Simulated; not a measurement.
# N2SbTb2, r2SCAN with spin-orbit coupling: a self-consistent calculation at fixed positions

Program: an electronic-structure code (development build), plane waves with its own PAW datasets. The cell is a known structure type with other elements put in, at an estimated volume. It was generated, and needn't be a real material.

## Input

Lengths are in Å, energies in eV and positions fractional. Keys for the starting density, mixing and convergence are left out.

```yaml
crystal:
  lattice:
    - [0.0, 3.962025, 0.0]
    - [3.962025, 0.0, 0.0]
    - [1.981013, 1.981013, -6.639255]
  atoms:
    - { symbol: "N", position: [0.25, 0.75, 0.5] }
    - { symbol: "N", position: [0.75, 0.25, 0.5] }
    - { symbol: Sb, position: [0.0, 0.0, 0.0] }
    - { symbol: Tb, position: [0.344, 0.344, 0.312], spin: 6, spin_axis: [0.27491, 0.27491, -0.92133] }
    - { symbol: Tb, position: [0.656, 0.656, 0.688], spin: -6, spin_axis: [0.27491, 0.27491, -0.92133] }
kpoints:
  mp_grid: { grid: [5, 5, 3], shift: [0.5, 0.5, 0.0] }
magnetization:
  noncollinear: true
  spin_orbit: true
scf:
  occupations: { method: fermi_dirac }
hamiltonian:
  pseudopotentials: { kind: paw_fr }
  xc: r2scan
basis:
  ecutwfc: 500
```

## Result

- Free energy: -27137.4731 eV per cell, -5427.4946 eV per atom (its zero depends on the PAW datasets)
- Energy extrapolated to zero smearing: -27137.3625 eV per cell
- Valence electrons: 63
- k-points at the start of the run: 40
- Spin: spinor wavefunctions
- Total spin moment of the cell: about (0.0, 0.0, 0.0) μB

Electrons near each atom are the smooth valence density's integral over a sphere (radii in Å: N 1.02, Sb 1.40, Tb 1.40). The spheres may overlap, only waves up to 11 Å⁻¹ are summed, and the values aren't ionic charges. The spin moments are the program's own, under a smooth weight round each atom that overlaps its neighbours', so an atom can show some of a neighbour's spin and they needn't add up to the total.

| Atom | Electrons | Spin moment (x, y, z), μB |
|---|---|---|
| N 1 | 4.76 | 0.00, 0.00, 0.00 |
| N 2 | 4.76 | 0.00, 0.00, 0.00 |
| Sb 3 | 13.05 | 0.00, 0.00, 0.00 |
| Tb 4 | 16.72 | 1.65, 1.65, -5.51 |
| Tb 5 | 16.72 | -1.65, -1.65, 5.51 |

Long-wave Fourier components of the smooth valence density, as its integral over the cell times exp(-iG·r), in electrons:

| h k l | d, Å | Re | Im |
|---|---|---|---|
| 0 0 1 | 6.639 | -9.00 | 0.00 |
| 0 1 1 | 3.797 | -4.27 | 0.00 |
| 1 0 1 | 3.797 | -4.27 | 0.00 |
| 0 1 0 | 3.797 | -4.27 | 0.00 |
| 1 0 0 | 3.797 | -4.27 | 0.00 |
| 0 0 2 | 3.320 | -0.40 | 0.00 |
| 0 1 2 | 2.952 | 30.9 | 0.00 |
| 1 0 2 | 2.952 | 30.9 | 0.00 |
| 0 1 -1 | 2.952 | 30.8 | 0.00 |
| 1 0 -1 | 2.952 | 30.8 | 0.00 |
| 1 -1 0 | 2.802 | 23.4 | 0.00 |
| 1 1 1 | 2.802 | 23.4 | 0.00 |
| 1 1 2 | 2.581 | 6.07 | 0.00 |
| 1 -1 1 | 2.581 | 6.07 | 0.00 |

A later search on this cell and these settings reached a state 2.3 meV per atom lower, so the state above isn't the ground state. An open f shell has many self-consistent states, and a run often ends in a higher one.
